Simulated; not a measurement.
# NbLi3Mn2Si2O8, a composed functional: a self-consistent calculation at fixed positions

Program: an electronic-structure code (development build), plane waves with its own PAW datasets. The cell is a crystal's, with a point defect. It was generated, and needn't be a real material.

## Input

Lengths are in Å, energies in eV and positions fractional. Keys for the starting density, mixing and convergence are left out.

```yaml
crystal:
  lattice:
    - [6.34955, -0.105929, -0.093459]
    - [-0.090063, 5.149845, -0.017085]
    - [-0.073551, -0.015814, 4.865161]
  atoms:
    - { symbol: Nb, position: [0.75515, 0.851465, 0.988984] }
    - { symbol: Li, position: [0.778835, 0.13226, 0.458419] }
    - { symbol: Li, position: [0.224336, 0.813534, 0.972717] }
    - { symbol: Li, position: [0.273438, 0.178174, 0.490445] }
    - { symbol: Mn, position: [0.519375, 0.325017, 0.980643] }
    - { symbol: Mn, position: [0.030601, 0.621142, 0.540663] }
    - { symbol: Si, position: [0.006216, 0.317854, 0.9743] }
    - { symbol: Si, position: [0.520148, 0.702077, 0.526002] }
    - { symbol: O, position: [0.487153, 0.682967, 0.157626] }
    - { symbol: O, position: [0.990534, 0.274107, 0.624924] }
    - { symbol: O, position: [0.498853, 0.405661, 0.583525] }
    - { symbol: O, position: [0.016299, 0.64176, 0.088964] }
    - { symbol: O, position: [0.793444, 0.172715, 0.105951] }
    - { symbol: O, position: [0.721627, 0.824291, 0.60726] }
    - { symbol: O, position: [0.227579, 0.168639, 0.097433] }
    - { symbol: O, position: [0.275234, 0.813743, 0.618498] }
kpoints:
  mp_grid: { grid: [3, 4, 4], shift: [0.0, 0.0, 0.5] }
magnetization:
  spin_polarized: false
scf:
  occupations: { method: fermi_dirac }
  lower_state_search: "off"
hamiltonian:
  pseudopotentials: { kind: paw }
  xc: { exchange: rpbe, correlation: lyp }
basis:
  ecutwfc: 420
```

## Result

- Free energy: -18821.7158 eV per cell, -1176.3572 eV per atom (its zero depends on the PAW datasets)
- Energy extrapolated to zero smearing: -18821.4629 eV per cell
- Valence electrons: 108
- k-points at the start of the run: 24
- Spin: not polarised

Electrons near each atom are the smooth valence density's integral over a sphere (radii in Å: Nb 1.40, Li 1.40, Mn 1.40, Si 1.40, O 0.95). The spheres may overlap, only waves up to 11 Å⁻¹ are summed, and the values aren't ionic charges.

| Atom | Electrons |
|---|---|
| Nb 1 | 12.51 |
| Li 2 | 5.08 |
| Li 3 | 4.94 |
| Li 4 | 3.85 |
| Mn 5 | 14.79 |
| Mn 6 | 15.13 |
| Si 7 | 6.07 |
| Si 8 | 7.65 |
| O 9 | 5.80 |
| O 10 | 5.89 |
| O 11 | 5.93 |
| O 12 | 5.84 |
| O 13 | 6.10 |
| O 14 | 6.14 |
| O 15 | 5.79 |
| O 16 | 5.86 |

Long-wave Fourier components of the smooth valence density, as its integral over the cell times exp(-iG·r), in electrons:

| h k l | d, Å | Re | Im |
|---|---|---|---|
| 1 0 0 | 6.345 | 1.05 | 6.53 |
| 0 1 0 | 5.147 | -8.68 | 4.97 |
| 0 0 1 | 4.864 | 7.34 | 5.75 |
| 1 -1 0 | 4.066 | 1.36 | -3.41 |
| 1 1 0 | 3.932 | -1.76 | 15.9 |
| 1 0 -1 | 3.917 | -14.0 | 6.88 |
| 1 0 1 | 3.805 | -13.8 | 10.1 |
| 0 1 -1 | 3.548 | 9.47 | -8.58 |
| 0 1 1 | 3.522 | 4.59 | -12.9 |
| 2 0 0 | 3.172 | 11.1 | -4.71 |
| 1 -1 -1 | 3.140 | 9.24 | -2.46 |
| 1 -1 1 | 3.099 | 14.5 | -4.56 |
| 1 1 -1 | 3.095 | 7.45 | 6.14 |
| 1 1 1 | 3.022 | 2.45 | 4.13 |

This state isn't known to be the ground state.
